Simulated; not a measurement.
# Zn2Sr2Cr2, a composed functional: a self-consistent calculation at fixed positions

Program: an electronic-structure code (development build), plane waves with its own PAW datasets. The cell is a known structure type with other elements put in, at an estimated volume. It was generated, and needn't be a real material.

## Input

Lengths are in Å, energies in eV and positions fractional. Keys for the starting density, mixing and convergence are left out.

```yaml
crystal:
  lattice:
    - [4.373301, 0.0, 0.0]
    - [0.0, 4.373301, 0.0]
    - [0.0, 0.0, 7.474369]
  atoms:
    - { symbol: Zn, position: [0.0, 0.0, 0.0] }
    - { symbol: Zn, position: [0.5, 0.5, 0.0] }
    - { symbol: Sr, position: [0.5, 0.0, 0.6665] }
    - { symbol: Sr, position: [0.0, 0.5, 0.3335] }
    - { symbol: Cr, position: [0.5, 0.0, 0.2056] }
    - { symbol: Cr, position: [0.0, 0.5, 0.7944] }
kpoints:
  mp_grid: { grid: [4, 4, 3], shift: [0.0, 0.0, 0.0] }
magnetization:
  spin_polarized: false
scf:
  occupations: { method: fermi_dirac }
  lower_state_search: "off"
hamiltonian:
  pseudopotentials: { kind: paw }
  xc: { exchange: slater, correlation: pbe }
basis:
  ecutwfc: 420
```

## Result

- Free energy: -19817.7884 eV per cell, -3302.9647 eV per atom (its zero depends on the PAW datasets)
- Energy extrapolated to zero smearing: -19817.4823 eV per cell
- Valence electrons: 72
- k-points at the start of the run: 12
- Spin: not polarised

Electrons near each atom are the smooth valence density's integral over a sphere (radii in Å: Zn 1.40, Sr 1.40, Cr 1.40). The spheres may overlap, only waves up to 11 Å⁻¹ are summed, and the values aren't ionic charges.

| Atom | Electrons |
|---|---|
| Zn 1 | 11.29 |
| Zn 2 | 11.29 |
| Sr 3 | 8.09 |
| Sr 4 | 8.09 |
| Cr 5 | 12.97 |
| Cr 6 | 12.97 |

Long-wave Fourier components of the smooth valence density, as its integral over the cell times exp(-iG·r), in electrons:

| h k l | d, Å | Re | Im |
|---|---|---|---|
| 0 0 1 | 7.474 | 21.1 | 0.00 |
| 0 1 1 | 3.775 | 0.00 | -10.3 |
| 0 1 -1 | 3.775 | 0.00 | 10.3 |
| 1 0 1 | 3.775 | 0.00 | 10.3 |
| 1 0 -1 | 3.775 | 0.00 | -10.3 |
| 0 0 2 | 3.737 | -5.02 | 0.00 |
| 1 1 0 | 3.092 | -11.3 | 0.00 |
| 1 -1 0 | 3.092 | -11.3 | 0.00 |
| 1 1 1 | 2.857 | 15.7 | 0.00 |
| 1 1 -1 | 2.857 | 15.7 | 0.00 |
| 1 -1 1 | 2.857 | 15.7 | 0.00 |
| 1 -1 -1 | 2.857 | 15.7 | 0.00 |
| 0 1 2 | 2.841 | 0.00 | -17.0 |
| 0 1 -2 | 2.841 | 0.00 | 17.0 |

This state isn't known to be the ground state.
